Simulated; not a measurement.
# Bi4Zn4, r2SCAN: a self-consistent calculation at fixed positions

Program: an electronic-structure code (development build), plane waves with its own PAW datasets. The cell is strained, with displaced atoms. It was generated, and needn't be a real material.

## Input

Lengths are in Å, energies in eV and positions fractional. Keys for the starting density, mixing and convergence are left out.

```yaml
crystal:
  lattice:
    - [6.828895, 3.910953, 0.012538]
    - [-2.288168, 3.931511, -0.013936]
    - [2.291703, 3.90761, 7.403564]
  atoms:
    - { symbol: Bi, position: [0.471193, 0.812342, 0.37876] }
    - { symbol: Bi, position: [0.976993, 0.306523, 0.384708] }
    - { symbol: Bi, position: [0.394003, 0.070712, 0.882579] }
    - { symbol: Bi, position: [0.884721, 0.564772, 0.890465] }
    - { symbol: Zn, position: [0.166343, 0.505282, 0.001017] }
    - { symbol: Zn, position: [0.661823, 0.993708, 0.998243] }
    - { symbol: Zn, position: [0.07763, 0.738029, 0.504499] }
    - { symbol: Zn, position: [0.586843, 0.242328, 0.491365] }
kpoints:
  mp_grid: { grid: [3, 4, 3], shift: [0.5, 0.5, 0.0] }
magnetization:
  spin_polarized: false
scf:
  occupations: { method: fermi_dirac, width: 0.0308 }
  lower_state_search: "off"
hamiltonian:
  pseudopotentials: { kind: paw }
  xc: r2scan
basis:
  ecutwfc: 500
```

## Result

- Free energy: -62944.5709 eV per cell, -7868.0714 eV per atom (its zero depends on the PAW datasets)
- Energy extrapolated to zero smearing: -62944.5575 eV per cell
- Valence electrons: 108
- k-points at the start of the run: 18
- Spin: not polarised

Electrons near each atom are the smooth valence density's integral over a sphere (radii in Å: Bi 1.40, Zn 1.40). The spheres may overlap, only waves up to 11 Å⁻¹ are summed, and the values aren't ionic charges.

| Atom | Electrons |
|---|---|
| Bi 1 | 12.84 |
| Bi 2 | 12.85 |
| Bi 3 | 12.83 |
| Bi 4 | 12.83 |
| Zn 5 | 11.10 |
| Zn 6 | 11.16 |
| Zn 7 | 11.12 |
| Zn 8 | 11.09 |

Long-wave Fourier components of the smooth valence density, as its integral over the cell times exp(-iG·r), in electrons:

| h k l | d, Å | Re | Im |
|---|---|---|---|
| 0 0 1 | 7.404 | 0.55 | -0.83 |
| 1 0 1 | 6.958 | -1.18 | 0.59 |
| 1 0 0 | 6.940 | -0.36 | 0.51 |
| 0 1 0 | 4.356 | -0.06 | 0.20 |
| 0 1 1 | 4.341 | -0.57 | 0.97 |
| 1 0 2 | 4.188 | 0.50 | -0.92 |
| 1 0 -1 | 4.176 | -0.78 | -0.11 |
| 1 -1 0 | 3.950 | -39.2 | -0.40 |
| 2 0 1 | 3.935 | -38.7 | -0.87 |
| 1 1 1 | 3.926 | -39.3 | -0.36 |
| 0 0 2 | 3.702 | 41.6 | 38.6 |
| 1 -1 1 | 3.495 | 22.6 | 8.05 |
| 2 0 2 | 3.479 | -20.3 | -7.89 |
| 1 -1 -1 | 3.475 | -19.5 | 5.62 |

This state isn't known to be the ground state.
